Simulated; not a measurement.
# I2P2, a composed functional: a self-consistent calculation at fixed positions

Program: an electronic-structure code (development build), plane waves with its own PAW datasets. The cell is a known structure type with other elements put in, at an estimated volume. It was generated, and needn't be a real material.

## Input

Lengths are in Å, energies in eV and positions fractional. Keys for the starting density, mixing and convergence are left out.

```yaml
crystal:
  lattice:
    - [0.0, 6.839922, 0.0]
    - [6.839922, 0.0, 0.0]
    - [3.419961, 3.419961, -5.773088]
  atoms:
    - { symbol: I, position: [0.117, 0.117, 0.766] }
    - { symbol: I, position: [0.883, 0.883, 0.234] }
    - { symbol: P, position: [0.347, 0.347, 0.306] }
    - { symbol: P, position: [0.653, 0.653, 0.694] }
kpoints:
  mp_grid: { grid: [3, 3, 3], shift: [0.0, 0.0, 0.0] }
magnetization:
  spin_polarized: false
scf:
  occupations: { method: fermi_dirac, width: 0.0231 }
  lower_state_search: "off"
hamiltonian:
  pseudopotentials: { kind: paw }
  xc: { exchange: r2scan, correlation: pbe }
basis:
  ecutwfc: 500
```

## Result

- Free energy: -16566.0095 eV per cell, -4141.5024 eV per atom (its zero depends on the PAW datasets)
- Energy extrapolated to zero smearing: -16566.0038 eV per cell
- Valence electrons: 44
- k-points at the start of the run: 6
- Spin: not polarised

Electrons near each atom are the smooth valence density's integral over a sphere (radii in Å: I 1.40, P 1.39). The spheres may overlap, only waves up to 11 Å⁻¹ are summed, and the values aren't ionic charges.

| Atom | Electrons |
|---|---|
| I 1 | 15.04 |
| I 2 | 15.04 |
| P 3 | 3.83 |
| P 4 | 3.83 |

Long-wave Fourier components of the smooth valence density, as its integral over the cell times exp(-iG·r), in electrons:

| h k l | d, Å | Re | Im |
|---|---|---|---|
| 0 1 0 | 5.885 | 17.2 | 0.00 |
| 0 1 1 | 5.885 | 17.2 | 0.00 |
| 1 0 0 | 5.885 | 17.2 | 0.00 |
| 1 0 1 | 5.885 | 17.2 | 0.00 |
| 0 0 1 | 5.773 | 0.29 | 0.00 |
| 1 1 1 | 4.837 | 33.4 | 0.00 |
| 1 -1 0 | 4.837 | 33.4 | 0.00 |
| 1 1 0 | 3.707 | 0.65 | 0.00 |
| 1 1 2 | 3.707 | 0.65 | 0.00 |
| 1 -1 1 | 3.707 | 0.65 | 0.00 |
| 1 -1 -1 | 3.707 | 0.65 | 0.00 |
| 0 2 1 | 3.420 | 26.4 | 0.00 |
| 2 0 1 | 3.420 | 26.4 | 0.00 |
| 0 1 2 | 3.354 | -9.11 | 0.00 |

This state isn't known to be the ground state.
